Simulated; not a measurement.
# O6B2Tl5, PBE: a self-consistent calculation at fixed positions

Program: an electronic-structure code (development build), plane waves with its own PAW datasets. The cell is a crystal's, with a point defect. It was generated, and needn't be a real material.

## Input

Lengths are in Å, energies in eV and positions fractional. Keys for the starting density, mixing and convergence are left out.

```yaml
crystal:
  lattice:
    - [9.284683, 0.247748, 0.139197]
    - [-4.427785, 8.038069, -0.033084]
    - [0.056654, 0.017161, 3.859786]
  atoms:
    - { symbol: O, position: [0.57392, 0.163952, 0.250237] }
    - { symbol: O, position: [0.40729, 0.57738, 0.743026] }
    - { symbol: O, position: [0.844212, 0.41138, 0.243649] }
    - { symbol: O, position: [0.428097, 0.837044, 0.755992] }
    - { symbol: O, position: [0.598093, 0.439593, 0.247779] }
    - { symbol: O, position: [0.170682, 0.604678, 0.745096] }
    - { symbol: B, position: [0.668144, 0.325584, 0.233787] }
    - { symbol: B, position: [0.334778, 0.665, 0.742728] }
    - { symbol: Tl, position: [0.293688, 0.35801, 0.258706] }
    - { symbol: Tl, position: [0.933988, 0.291515, 0.744195] }
    - { symbol: Tl, position: [0.703736, 0.639522, 0.738441] }
    - { symbol: Tl, position: [0.059487, 0.704902, 0.255444] }
    - { symbol: Tl, position: [0.353385, 0.050924, 0.742319] }
kpoints:
  mp_grid: { grid: [3, 3, 5], shift: [0.5, 0.5, 0.0] }
magnetization:
  spin_polarized: false
scf:
  occupations: { method: fermi_dirac }
  lower_state_search: "off"
hamiltonian:
  pseudopotentials: { kind: paw }
  xc: pbe
basis:
  ecutwfc: 420
```

## Result

- Free energy: -60938.4467 eV per cell, -4687.5728 eV per atom (its zero depends on the PAW datasets)
- Energy extrapolated to zero smearing: -60938.3710 eV per cell
- Valence electrons: 107
- k-points at the start of the run: 23
- Spin: not polarised

Electrons near each atom are the smooth valence density's integral over a sphere (radii in Å: O 0.95, B 1.15, Tl 1.40). The spheres may overlap, only waves up to 11 Å⁻¹ are summed, and the values aren't ionic charges.

| Atom | Electrons |
|---|---|
| O 1 | 5.78 |
| O 2 | 5.88 |
| O 3 | 5.72 |
| O 4 | 5.68 |
| O 5 | 5.71 |
| O 6 | 5.79 |
| B 7 | 4.91 |
| B 8 | 5.81 |
| Tl 9 | 11.14 |
| Tl 10 | 11.14 |
| Tl 11 | 11.15 |
| Tl 12 | 11.16 |
| Tl 13 | 11.14 |

Long-wave Fourier components of the smooth valence density, as its integral over the cell times exp(-iG·r), in electrons:

| h k l | d, Å | Re | Im |
|---|---|---|---|
| 1 0 0 | 8.249 | -8.75 | -8.93 |
| 0 1 0 | 8.153 | -26.5 | -2.85 |
| 1 -1 0 | 7.883 | -14.0 | -10.7 |
| 1 1 0 | 4.801 | -2.56 | -6.41 |
| 2 -1 0 | 4.636 | -5.85 | 7.16 |
| 1 -2 0 | 4.585 | -15.0 | -9.10 |
| 2 0 0 | 4.125 | -1.29 | 9.10 |
| 0 2 0 | 4.077 | -8.16 | -6.87 |
| 2 -2 0 | 3.942 | 5.68 | 4.75 |
| 0 0 1 | 3.858 | -1.95 | 8.53 |
| 1 0 1 | 3.536 | 5.76 | -4.82 |
| 0 1 1 | 3.498 | -14.6 | 7.72 |
| 1 -1 1 | 3.495 | -19.8 | -2.85 |
| 0 1 -1 | 3.477 | 15.7 | -8.29 |

This state isn't known to be the ground state.
